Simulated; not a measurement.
# Cd2Pd6O8, a composed functional: a self-consistent calculation at fixed positions

Program: an electronic-structure code (development build), plane waves with its own PAW datasets. The cell matches entry 1008076 of the Crystallography Open Database, at 1.038 times its volume per atom.

## Input

Lengths are in Å, energies in eV and positions fractional. Keys for the starting density, mixing and convergence are left out.

```yaml
crystal:
  lattice:
    - [5.81293, 0.0, 0.0]
    - [0.0, 5.81293, 0.0]
    - [0.0, 0.0, 5.81293]
  atoms:
    - { symbol: Cd, position: [0.0, 0.0, 0.0] }
    - { symbol: Cd, position: [0.5, 0.5, 0.5] }
    - { symbol: Pd, position: [0.25, 0.0, 0.5] }
    - { symbol: Pd, position: [0.5, 0.75, 0.0] }
    - { symbol: Pd, position: [0.75, 0.0, 0.5] }
    - { symbol: Pd, position: [0.5, 0.25, 0.0] }
    - { symbol: Pd, position: [0.0, 0.5, 0.75] }
    - { symbol: Pd, position: [0.0, 0.5, 0.25] }
    - { symbol: O, position: [0.25, 0.25, 0.25] }
    - { symbol: O, position: [0.25, 0.75, 0.75] }
    - { symbol: O, position: [0.75, 0.75, 0.25] }
    - { symbol: O, position: [0.75, 0.25, 0.75] }
    - { symbol: O, position: [0.75, 0.75, 0.75] }
    - { symbol: O, position: [0.75, 0.25, 0.25] }
    - { symbol: O, position: [0.25, 0.25, 0.75] }
    - { symbol: O, position: [0.25, 0.75, 0.25] }
kpoints:
  mp_grid: { grid: [3, 3, 3], shift: [0.5, 0.5, 0.5] }
magnetization:
  spin_polarized: false
scf:
  occupations: { method: cold, width: 0.1971 }
  lower_state_search: "off"
hamiltonian:
  pseudopotentials: { kind: paw }
  xc: { exchange: rpbe, correlation: pbe }
basis:
  ecutwfc: 420
```

## Result

- Free energy: -62951.3923 eV per cell, -3934.4620 eV per atom (its zero depends on the PAW datasets)
- Energy extrapolated to zero smearing: -62951.4105 eV per cell
- Valence electrons: 196
- k-points at the start of the run: 4
- Spin: not polarised

Electrons near each atom are the smooth valence density's integral over a sphere (radii in Å: Cd 1.40, Pd 1.40, O 0.95). The spheres may overlap, only waves up to 11 Å⁻¹ are summed, and the values aren't ionic charges.

| Atom | Electrons |
|---|---|
| Cd 1 | 18.49 |
| Cd 2 | 18.49 |
| Pd 3 | 17.50 |
| Pd 4 | 17.50 |
| Pd 5 | 17.50 |
| Pd 6 | 17.50 |
| Pd 7 | 17.50 |
| Pd 8 | 17.50 |
| O 9 | 5.63 |
| O 10 | 5.63 |
| O 11 | 5.63 |
| O 12 | 5.63 |
| O 13 | 5.63 |
| O 14 | 5.63 |
| O 15 | 5.63 |
| O 16 | 5.63 |

Long-wave Fourier components of the smooth valence density, as its integral over the cell times exp(-iG·r), in electrons:

| h k l | d, Å | Re | Im |
|---|---|---|---|
| 0 1 1 | 4.110 | 3.59 | 0.00 |
| 0 1 -1 | 4.110 | 3.59 | 0.00 |
| 1 0 1 | 4.110 | 3.59 | 0.00 |
| 1 0 -1 | 4.110 | 3.59 | 0.00 |
| 1 1 0 | 4.110 | 3.59 | 0.00 |
| 1 -1 0 | 4.110 | 3.59 | 0.00 |
| 0 0 2 | 2.906 | 14.7 | 0.00 |
| 0 2 0 | 2.906 | 14.7 | 0.00 |
| 2 0 0 | 2.906 | 14.7 | 0.00 |
| 0 1 2 | 2.600 | 40.8 | 0.00 |
| 0 1 -2 | 2.600 | 40.8 | 0.00 |
| 0 2 1 | 2.600 | -40.8 | 0.00 |
| 0 2 -1 | 2.600 | -40.8 | 0.00 |
| 1 0 2 | 2.600 | -40.8 | 0.00 |

This state isn't known to be the ground state.
